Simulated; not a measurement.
# CI2, PBE: a self-consistent calculation at fixed positions

Program: an electronic-structure code (development build), plane waves with its own PAW datasets. The system is an isolated atom, molecule or cluster in a periodic box.

## Input

Lengths are in Å, energies in eV and positions fractional. Keys for the starting density, mixing and convergence are left out.

```yaml
crystal:
  lattice:
    - [11.325607, 0.0, 0.0]
    - [0.0, 11.722541, 0.0]
    - [0.0, 0.0, 12.514702]
  atoms:
    - { symbol: C, position: [0.545330376, 0.417848215, 0.532651038], spin: 2.0 }
    - { symbol: I, position: [0.563601986, 0.582151785, 0.608502301] }
    - { symbol: I, position: [0.436398014, 0.435434289, 0.391497699] }
kpoints:
  mp_grid: { grid: [1, 1, 1], shift: [0.0, 0.0, 0.0] }
magnetization:
  spin_polarized: true
scf:
  occupations: { method: gaussian, width: 0.1049 }
hamiltonian:
  pseudopotentials: { kind: paw }
  xc: pbe
basis:
  ecutwfc: 420
```

## Result

- Free energy: -15272.5159 eV per cell, -5090.8386 eV per atom (its zero depends on the PAW datasets)
- Energy extrapolated to zero smearing: -15272.5159 eV per cell
- Valence electrons: 38
- k-points at the start of the run: 1
- Spin: collinear, with every site's spin moment under 0.01 μB

Electrons near each atom are the smooth valence density's integral over a sphere (radii in Å: C 1.06, I 1.40). The spheres may overlap, only waves up to 11 Å⁻¹ are summed, and the values aren't ionic charges.

| Atom | Electrons |
|---|---|
| C 1 | 3.29 |
| I 2 | 15.08 |
| I 3 | 15.07 |

Long-wave Fourier components of the smooth valence density, as its integral over the cell times exp(-iG·r), in electrons:

| h k l | d, Å | Re | Im |
|---|---|---|---|
| 0 0 1 | 12.515 | -29.3 | 0.80 |
| 0 1 0 | 11.723 | -32.5 | -0.35 |
| 1 0 0 | 11.326 | -33.6 | 1.11 |
| 0 1 1 | 8.555 | 16.6 | 0.41 |
| 0 1 -1 | 8.555 | 33.4 | 0.84 |
| 1 0 1 | 8.397 | 18.0 | -1.73 |
| 1 0 -1 | 8.397 | 33.8 | -0.31 |
| 1 1 0 | 8.145 | 23.9 | -0.27 |
| 1 -1 0 | 8.145 | 33.6 | -1.02 |
| 1 1 1 | 6.827 | -4.49 | -0.04 |
| 1 1 -1 | 6.827 | -32.8 | 0.07 |
| 1 -1 1 | 6.827 | -26.3 | 1.67 |
| 1 -1 -1 | 6.827 | -25.1 | 0.80 |
| 0 0 2 | 6.257 | 9.31 | -1.36 |

This state isn't known to be the ground state.
